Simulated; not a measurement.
# Fe2Rh4S8, PBE: a self-consistent calculation at fixed positions

Program: an electronic-structure code (development build), plane waves with its own PAW datasets. The cell is a known structure type with other elements put in, at an estimated volume. It was generated, and needn't be a real material.

## Input

Lengths are in Å, energies in eV and positions fractional. Keys for the starting density, mixing and convergence are left out.

```yaml
crystal:
  lattice:
    - [0.0, 4.917174, 4.917174]
    - [4.917174, 0.0, 4.917174]
    - [4.917174, 4.917174, 0.0]
  atoms:
    - { symbol: Fe, position: [0.0, 0.0, 0.0] }
    - { symbol: Fe, position: [0.25, 0.25, 0.25] }
    - { symbol: Rh, position: [0.625, 0.625, 0.625] }
    - { symbol: Rh, position: [0.125, 0.625, 0.625] }
    - { symbol: Rh, position: [0.625, 0.625, 0.125] }
    - { symbol: Rh, position: [0.625, 0.125, 0.625] }
    - { symbol: S, position: [0.384, 0.384, 0.384] }
    - { symbol: S, position: [0.402, 0.866, 0.866] }
    - { symbol: S, position: [0.384, 0.384, 0.848] }
    - { symbol: S, position: [0.866, 0.402, 0.866] }
    - { symbol: S, position: [0.848, 0.384, 0.384] }
    - { symbol: S, position: [0.866, 0.866, 0.866] }
    - { symbol: S, position: [0.384, 0.848, 0.384] }
    - { symbol: S, position: [0.866, 0.866, 0.402] }
kpoints:
  mp_grid: { grid: [3, 3, 3], shift: [0.0, 0.0, 0.0] }
magnetization:
  spin_polarized: false
scf:
  occupations: { method: fermi_dirac }
  lower_state_search: "off"
hamiltonian:
  pseudopotentials: { kind: paw }
  xc: pbe
basis:
  ecutwfc: 420
```

## Result

- Free energy: -41794.2315 eV per cell, -2985.3022 eV per atom (its zero depends on the PAW datasets)
- Energy extrapolated to zero smearing: -41793.9873 eV per cell
- Valence electrons: 148
- k-points at the start of the run: 4
- Spin: not polarised

Electrons near each atom are the smooth valence density's integral over a sphere (radii in Å: Fe 1.40, Rh 1.40, S 1.32). The spheres may overlap, only waves up to 11 Å⁻¹ are summed, and the values aren't ionic charges.

| Atom | Electrons |
|---|---|
| Fe 1 | 15.75 |
| Fe 2 | 15.75 |
| Rh 3 | 16.56 |
| Rh 4 | 16.56 |
| Rh 5 | 16.56 |
| Rh 6 | 16.56 |
| S 7 | 5.50 |
| S 8 | 5.50 |
| S 9 | 5.50 |
| S 10 | 5.50 |
| S 11 | 5.50 |
| S 12 | 5.50 |
| S 13 | 5.50 |
| S 14 | 5.50 |

Long-wave Fourier components of the smooth valence density, as its integral over the cell times exp(-iG·r), in electrons:

| h k l | d, Å | Re | Im |
|---|---|---|---|
| 0 0 1 | 5.678 | -8.72 | 8.72 |
| 0 1 0 | 5.678 | -8.72 | 8.72 |
| 1 0 0 | 5.678 | -8.72 | 8.72 |
| 1 1 1 | 5.678 | -8.72 | -8.72 |
| 0 1 -1 | 3.477 | 24.9 | 0.00 |
| 1 0 -1 | 3.477 | 24.9 | 0.00 |
| 1 1 2 | 3.477 | 24.9 | 0.00 |
| 1 2 1 | 3.477 | 24.9 | 0.00 |
| 1 -1 0 | 3.477 | 24.9 | 0.00 |
| 2 1 1 | 3.477 | 24.9 | 0.00 |
| 1 1 -1 | 2.965 | 25.9 | -25.9 |
| 1 2 0 | 2.965 | 25.9 | 25.9 |
| 2 1 0 | 2.965 | 25.9 | 25.9 |
| 2 2 1 | 2.965 | 25.9 | -25.9 |

This state isn't known to be the ground state.
